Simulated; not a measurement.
# B2La5N6, r2SCAN: a self-consistent calculation at fixed positions

Program: an electronic-structure code (development build), plane waves with its own PAW datasets. The cell matches entry 1510744 of the Crystallography Open Database, at 0.966 times its volume per atom.

## Input

Lengths are in Å, energies in eV and positions fractional. Keys for the starting density, mixing and convergence are left out.

```yaml
crystal:
  lattice:
    - [6.22429209, 1.82127273, 0.0]
    - [6.22429209, -1.82127273, 0.0]
    - [2.48270909, 0.0, -8.63830747]
  atoms:
    - { symbol: B, position: [0.9446, 0.9446, 0.5852] }
    - { symbol: B, position: [0.0554, 0.0554, 0.4148] }
    - { symbol: La, position: [0.37571, 0.37571, 0.3762] }
    - { symbol: La, position: [0.62429, 0.62429, 0.6238] }
    - { symbol: La, position: [0.31041, 0.31041, 0.81454] }
    - { symbol: La, position: [0.68959, 0.68959, 0.18546] }
    - { symbol: "N", position: [0.0262, 0.0262, 0.26] }
    - { symbol: "N", position: [0.9738, 0.9738, 0.74] }
    - { symbol: "N", position: [0.3442, 0.3442, 0.0783] }
    - { symbol: "N", position: [0.6558, 0.6558, 0.9217] }
    - { symbol: La, position: [0.0, 0.0, 0.0] }
    - { symbol: "N", position: [0.1725, 0.1725, 0.4135] }
    - { symbol: "N", position: [0.8275, 0.8275, 0.5865] }
kpoints:
  mp_grid: { grid: [5, 5, 2], shift: [0.0, 0.0, 0.5] }
magnetization:
  spin_polarized: false
scf:
  occupations: { method: cold, width: 0.0552 }
  lower_state_search: "off"
hamiltonian:
  pseudopotentials: { kind: paw }
  xc: r2scan
basis:
  ecutwfc: 500
```

## Result

- Free energy: -33965.0714 eV per cell, -2612.6978 eV per atom (its zero depends on the PAW datasets)
- Energy extrapolated to zero smearing: -33965.0714 eV per cell
- Valence electrons: 91
- k-points at the start of the run: 15
- Spin: not polarised

Electrons near each atom are the smooth valence density's integral over a sphere (radii in Å: B 1.15, La 1.40, N 1.02). The spheres may overlap, only waves up to 11 Å⁻¹ are summed, and the values aren't ionic charges.

| Atom | Electrons |
|---|---|
| B 1 | 3.97 |
| B 2 | 3.97 |
| La 3 | 8.31 |
| La 4 | 8.31 |
| La 5 | 8.28 |
| La 6 | 8.28 |
| N 7 | 5.04 |
| N 8 | 5.04 |
| N 9 | 4.78 |
| N 10 | 4.78 |
| La 11 | 8.32 |
| N 12 | 5.11 |
| N 13 | 5.11 |

Long-wave Fourier components of the smooth valence density, as the integral over the cell of the density times exp(-iG·r), in electrons:

| h k l | d, Å | Re | Im |
|---|---|---|---|
| 0 0 1 | 8.638 | -1.44 | 0.00 |
| 1 1 0 | 5.982 | 0.26 | 0.00 |
| 1 1 1 | 5.712 | -2.35 | 0.00 |
| 1 1 -1 | 4.384 | 3.80 | 0.00 |
| 0 0 2 | 4.319 | 0.21 | 0.00 |
| 1 1 2 | 4.077 | -1.31 | 0.00 |
| 1 0 0 | 3.485 | 4.19 | 0.00 |
| 0 1 0 | 3.485 | 4.19 | 0.00 |
| 1 0 1 | 3.326 | -6.59 | 0.00 |
| 0 1 1 | 3.326 | -6.59 | 0.00 |
| 1 0 -1 | 3.145 | 3.09 | 0.00 |
| 0 1 -1 | 3.145 | 3.09 | 0.00 |
| 1 1 -2 | 3.117 | -0.44 | 0.00 |
| 2 2 1 | 3.104 | 10.6 | 0.00 |

This state isn't known to be the ground state.
